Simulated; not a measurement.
# N4Rh4Mn12, a composed functional: a self-consistent calculation at fixed positions

Program: an electronic-structure code (development build), plane waves with its own PAW datasets. The cell is disordered. It was generated, and needn't be a real material.

## Input

Lengths are in Å, energies in eV and positions fractional. Keys for the starting density, mixing and convergence are left out.

```yaml
crystal:
  lattice:
    - [5.854185, 1.159605, 0.413839]
    - [0.325794, 6.343771, 4.698112]
    - [0.490738, -1.615286, 6.214652]
  atoms:
    - { symbol: "N", position: [0.076861, 0.44529, 0.522553] }
    - { symbol: "N", position: [0.998319, 0.70683, 0.802987] }
    - { symbol: "N", position: [0.911724, 0.568375, 0.276785] }
    - { symbol: "N", position: [0.949122, 0.309625, 0.754699] }
    - { symbol: Rh, position: [0.64196, 0.203855, 0.864037] }
    - { symbol: Rh, position: [0.874906, 0.087456, 0.231963] }
    - { symbol: Rh, position: [0.296136, 0.882827, 0.447178] }
    - { symbol: Rh, position: [0.512101, 0.353162, 0.16242] }
    - { symbol: Mn, position: [0.822866, 0.304928, 0.453233] }
    - { symbol: Mn, position: [0.348603, 0.589516, 0.350157] }
    - { symbol: Mn, position: [0.650645, 0.546005, 0.630816] }
    - { symbol: Mn, position: [0.256623, 0.482152, 0.767502] }
    - { symbol: Mn, position: [0.623068, 0.878851, 0.153345] }
    - { symbol: Mn, position: [0.769627, 0.972056, 0.661906] }
    - { symbol: Mn, position: [0.262731, 0.165327, 0.077697] }
    - { symbol: Mn, position: [0.882234, 0.45605, 0.985646] }
    - { symbol: Mn, position: [0.953236, 0.736149, 0.460461] }
    - { symbol: Mn, position: [0.536152, 0.731294, 0.888175] }
    - { symbol: Mn, position: [0.364636, 0.177329, 0.59927] }
    - { symbol: Mn, position: [0.078954, 0.008768, 0.878877] }
kpoints:
  mp_grid: { grid: [3, 3, 3], shift: [0.5, 0.0, 0.5] }
magnetization:
  spin_polarized: false
scf:
  occupations: { method: fermi_dirac, width: 0.0755 }
  lower_state_search: "off"
hamiltonian:
  pseudopotentials: { kind: paw }
  xc:
    exchange: { pbe: { weight: 1.0, kappa: 0.672, mu: 0.1344 } }
    correlation: pbe
basis:
  ecutwfc: 420
```

## Result

- Free energy: -73255.5809 eV per cell, -3662.7790 eV per atom (its zero depends on the PAW datasets)
- Energy extrapolated to zero smearing: -73255.1929 eV per cell
- Valence electrons: 268
- k-points at the start of the run: 14
- Spin: not polarised

Electrons near each atom are the smooth valence density's integral over a sphere (radii in Å: N 1.02, Rh 1.40, Mn 1.40). The spheres may overlap, only waves up to 11 Å⁻¹ are summed, and the values aren't ionic charges.

| Atom | Electrons |
|---|---|
| N 1 | 4.77 |
| N 2 | 4.56 |
| N 3 | 4.52 |
| N 4 | 4.75 |
| Rh 5 | 16.55 |
| Rh 6 | 16.36 |
| Rh 7 | 16.06 |
| Rh 8 | 16.28 |
| Mn 9 | 14.67 |
| Mn 10 | 14.45 |
| Mn 11 | 14.65 |
| Mn 12 | 14.69 |
| Mn 13 | 14.32 |
| Mn 14 | 14.60 |
| Mn 15 | 14.56 |
| Mn 16 | 14.64 |
| Mn 17 | 14.83 |
| Mn 18 | 14.23 |
| Mn 19 | 14.25 |
| Mn 20 | 14.31 |

Long-wave Fourier components of the smooth valence density, as its integral over the cell times exp(-iG·r), in electrons:

| h k l | d, Å | Re | Im |
|---|---|---|---|
| 0 1 0 | 7.144 | -0.61 | -17.0 |
| 0 0 1 | 5.968 | -4.87 | 9.99 |
| 1 0 0 | 5.812 | -8.32 | 18.1 |
| 0 1 1 | 5.724 | 10.1 | -27.5 |
| 1 1 0 | 5.087 | 12.2 | 1.35 |
| 1 1 1 | 4.502 | -12.5 | -19.0 |
| 1 0 1 | 4.172 | -12.1 | 8.77 |
| 1 0 -1 | 4.155 | -8.10 | 5.03 |
| 1 -1 0 | 4.091 | 2.98 | 1.22 |
| 0 1 -1 | 3.928 | 5.89 | -13.4 |
| 1 -1 -1 | 3.755 | 11.7 | 2.13 |
| 0 2 1 | 3.723 | 11.5 | 8.01 |
| 0 2 0 | 3.572 | 7.00 | -4.07 |
| 1 2 1 | 3.527 | 2.32 | 6.41 |

This state isn't known to be the ground state.
